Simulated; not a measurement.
# BGe2Ru6, a composed functional: a self-consistent calculation at fixed positions

Program: an electronic-structure code (development build), plane waves with its own PAW datasets. The cell is a known structure type with other elements put in, at an estimated volume. It was generated, and needn't be a real material.

## Input

Lengths are in Å, energies in eV and positions fractional. Keys for the starting density, mixing and convergence are left out.

```yaml
crystal:
  lattice:
    - [6.463138, 0.0, 0.0]
    - [-3.231569, 5.597247, 0.0]
    - [0.0, 0.0, 3.064829]
  atoms:
    - { symbol: B, position: [0.0, 0.0, 0.5] }
    - { symbol: Ge, position: [0.3333, 0.6667, 0.0] }
    - { symbol: Ge, position: [0.6667, 0.3333, 0.0] }
    - { symbol: Ru, position: [0.608, 0.0, 0.5] }
    - { symbol: Ru, position: [0.392, 0.392, 0.5] }
    - { symbol: Ru, position: [0.0, 0.608, 0.5] }
    - { symbol: Ru, position: [0.247, 0.0, 0.0] }
    - { symbol: Ru, position: [0.753, 0.753, 0.0] }
    - { symbol: Ru, position: [0.0, 0.247, 0.0] }
kpoints:
  mp_grid: { grid: [3, 3, 6], shift: [0.0, 0.0, 0.0] }
magnetization:
  spin_polarized: false
scf:
  occupations: { method: fermi_dirac }
  lower_state_search: "off"
hamiltonian:
  pseudopotentials: { kind: paw }
  xc: { exchange: { rpbe: 0.63, b88: 0.37 }, correlation: pbe }
basis:
  ecutwfc: 420
```

## Result

- Free energy: -44096.5904 eV per cell, -4899.6212 eV per atom (its zero depends on the PAW datasets)
- Energy extrapolated to zero smearing: -44096.4078 eV per cell
- Valence electrons: 127
- k-points at the start of the run: 16
- Spin: not polarised

Electrons near each atom are the smooth valence density's integral over a sphere (radii in Å: B 1.15, Ge 1.40, Ru 1.40). The spheres may overlap, only waves up to 11 Å⁻¹ are summed, and the values aren't ionic charges.

| Atom | Electrons |
|---|---|
| B 1 | 3.19 |
| Ge 2 | 13.85 |
| Ge 3 | 13.85 |
| Ru 4 | 15.50 |
| Ru 5 | 15.50 |
| Ru 6 | 15.50 |
| Ru 7 | 15.57 |
| Ru 8 | 15.57 |
| Ru 9 | 15.57 |

Long-wave Fourier components of the smooth valence density, as its integral over the cell times exp(-iG·r), in electrons:

| h k l | d, Å | Re | Im |
|---|---|---|---|
| 0 1 0 | 5.597 | -3.35 | 0.00 |
| 1 0 0 | 5.597 | -3.35 | 0.00 |
| 1 -1 0 | 5.597 | -3.37 | 0.00 |
| 1 1 0 | 3.232 | -2.13 | 2.82 |
| 1 -2 0 | 3.232 | -2.13 | 2.82 |
| 2 -1 0 | 3.232 | -2.13 | -2.82 |
| 0 0 1 | 3.065 | 18.0 | 0.00 |
| 0 2 0 | 2.799 | -4.24 | 0.00 |
| 2 0 0 | 2.799 | -4.24 | 0.00 |
| 2 -2 0 | 2.799 | -4.22 | 0.00 |
| 0 1 1 | 2.688 | 3.66 | 0.00 |
| 0 1 -1 | 2.688 | 3.66 | 0.00 |
| 1 0 1 | 2.688 | 3.66 | 0.00 |
| 1 0 -1 | 2.688 | 3.66 | 0.00 |

This state isn't known to be the ground state.
